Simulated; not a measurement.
# Pt2S4Cl4Mg2, a composed functional: a self-consistent calculation at fixed positions

Program: an electronic-structure code (development build), plane waves with its own PAW datasets. The cell is a stack of two films. It was generated, and needn't be a real material.

## Input

Lengths are in Å, energies in eV and positions fractional. Keys for the starting density, mixing and convergence are left out.

```yaml
crystal:
  lattice:
    - [3.405207, 0.033607, -0.031399]
    - [1.673498, -2.870164, -0.017631]
    - [-0.197764, 0.014046, 22.485382]
  atoms:
    - { symbol: Pt, position: [0.687354, 0.177859, 0.108094] }
    - { symbol: Pt, position: [0.688034, 0.184615, 0.328515] }
    - { symbol: S, position: [0.994293, 0.518651, 0.166372] }
    - { symbol: S, position: [0.978926, 0.541025, 0.387578] }
    - { symbol: S, position: [0.317395, 0.878631, 0.056289] }
    - { symbol: S, position: [0.323255, 0.879685, 0.27748] }
    - { symbol: Cl, position: [0.942996, 0.527181, 0.537361] }
    - { symbol: Cl, position: [0.588906, 0.218133, 0.805565] }
    - { symbol: Cl, position: [0.258388, 0.895525, 0.634936] }
    - { symbol: Cl, position: [0.921043, 0.552618, 0.898614] }
    - { symbol: Mg, position: [0.611004, 0.209166, 0.58932] }
    - { symbol: Mg, position: [0.263369, 0.872502, 0.851021] }
kpoints:
  mp_grid: { grid: [6, 6, 1], shift: [0.5, 0.5, 0.5] }
magnetization:
  spin_polarized: false
scf:
  occupations: { method: fermi_dirac, width: 0.0671 }
  lower_state_search: "off"
hamiltonian:
  pseudopotentials: { kind: paw }
  xc: { exchange: { slater: 0.83, b88: 0.17 }, correlation: pbesol }
basis:
  ecutwfc: 420
```

## Result

- Free energy: -35895.5135 eV per cell, -2991.2928 eV per atom (its zero depends on the PAW datasets)
- Energy extrapolated to zero smearing: -35895.5130 eV per cell
- Valence electrons: 108
- k-points at the start of the run: 18
- Spin: not polarised

Electrons near each atom are the smooth valence density's integral over a sphere (radii in Å: Pt 1.40, S 1.32, Cl 1.28, Mg 1.40). The spheres may overlap, only waves up to 11 Å⁻¹ are summed, and the values aren't ionic charges.

| Atom | Electrons |
|---|---|
| Pt 1 | 17.65 |
| Pt 2 | 17.66 |
| S 3 | 5.52 |
| S 4 | 5.50 |
| S 5 | 5.68 |
| S 6 | 5.71 |
| Cl 7 | 6.40 |
| Cl 8 | 6.47 |
| Cl 9 | 6.45 |
| Cl 10 | 6.45 |
| Mg 11 | 10.19 |
| Mg 12 | 10.33 |

Long-wave Fourier components of the smooth valence density, as its integral over the cell times exp(-iG·r), in electrons:

| h k l | d, Å | Re | Im |
|---|---|---|---|
| 0 0 1 | 22.483 | 2.53 | -13.0 |
| 0 0 2 | 11.241 | -5.52 | -1.99 |
| 0 0 3 | 7.494 | -3.22 | 4.88 |
| 0 0 4 | 5.621 | -41.0 | -39.9 |
| 0 0 5 | 4.497 | -12.7 | 6.51 |
| 0 0 6 | 3.747 | 2.93 | 7.26 |
| 0 0 7 | 3.212 | 3.90 | -1.40 |
| 1 0 0 | 2.958 | -8.16 | 14.3 |
| 1 0 -1 | 2.939 | -14.9 | -4.09 |
| 1 0 1 | 2.928 | 14.9 | -3.82 |
| 1 1 0 | 2.907 | 15.0 | 11.5 |
| 1 1 -1 | 2.889 | -6.18 | -1.77 |
| 0 1 0 | 2.886 | 11.0 | -16.0 |
| 1 1 1 | 2.877 | 12.3 | -7.73 |

This state isn't known to be the ground state.
